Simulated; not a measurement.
# K4Ag2As2, r2SCAN0: a self-consistent calculation at fixed positions

Program: an electronic-structure code (development build), plane waves with its own PAW datasets. The cell is a known structure type with other elements put in, then strained and with its atoms displaced. It was generated, and needn't be a real material.

## Input

Lengths are in Å, energies in eV and positions fractional. Keys for the starting density, mixing and convergence are left out.

```yaml
crystal:
  lattice:
    - [5.052844, 4.01226, 0.021713]
    - [5.038287, -3.993928, 0.002033]
    - [-0.014284, -0.014908, -6.069978]
  atoms:
    - { symbol: K, position: [0.687466, 0.981283, 0.761873] }
    - { symbol: K, position: [0.302629, 0.018989, 0.254593] }
    - { symbol: K, position: [0.984403, 0.68615, 0.246795] }
    - { symbol: K, position: [0.025833, 0.316766, 0.741525] }
    - { symbol: Ag, position: [0.501869, 0.514525, 0.003965] }
    - { symbol: Ag, position: [0.490919, 0.506659, 0.501002] }
    - { symbol: As, position: [0.240562, 0.751029, 0.746419] }
    - { symbol: As, position: [0.775618, 0.218531, 0.26259] }
kpoints:
  mp_grid: { grid: [2, 2, 2], shift: [0, 0, 0] }
magnetization:
  spin_polarized: false
scf:
  occupations: { method: fermi_dirac }
hamiltonian:
  pseudopotentials: { kind: paw }
  xc: r2scan0
basis:
  ecutwfc: 500
```

## Result

The hybrid ran on the mesh above. Its free energy and density were then corrected to a 3×3×3 mesh, by adding the change that an r2SCAN run showed between the two meshes.

- Free energy: -31107.6460 eV per cell, -3888.4557 eV per atom (its zero depends on the PAW datasets)
- Valence electrons: 104
- k-points at the start of the run: 8
- Spin: not polarised

Electrons near each atom are the smooth valence density's integral over a sphere (radii in Å: K 1.40, Ag 1.40, As 1.40). The spheres may overlap, only waves up to 11 Å⁻¹ are summed, and the values aren't ionic charges.

| Atom | Electrons |
|---|---|
| K 1 | 7.82 |
| K 2 | 7.83 |
| K 3 | 7.83 |
| K 4 | 7.83 |
| Ag 5 | 18.06 |
| Ag 6 | 18.09 |
| As 7 | 14.09 |
| As 8 | 13.97 |

Long-wave Fourier components of the smooth valence density, as the integral over the cell of the density times exp(-iG·r), in electrons:

| h k l | d, Å | Re | Im |
|---|---|---|---|
| 1 0 0 | 6.283 | -21.7 | -1.55 |
| 0 1 0 | 6.261 | -22.5 | 2.56 |
| 0 0 1 | 6.070 | -1.31 | -0.33 |
| 1 1 0 | 5.045 | 45.0 | -0.17 |
| 1 0 -1 | 4.380 | -14.7 | 2.46 |
| 0 1 1 | 4.360 | -13.9 | -0.21 |
| 0 1 -1 | 4.356 | 14.4 | 4.14 |
| 1 0 1 | 4.351 | 13.6 | -0.31 |
| 1 -1 0 | 4.003 | 0.06 | 6.12 |
| 1 1 -1 | 3.889 | -0.70 | 0.14 |
| 1 1 1 | 3.871 | -1.87 | -1.83 |
| 1 -1 -1 | 3.349 | 17.7 | 0.66 |
| 1 -1 1 | 3.334 | -15.6 | -1.43 |
| 2 0 0 | 3.142 | 8.26 | 2.10 |

This state isn't known to be the ground state.
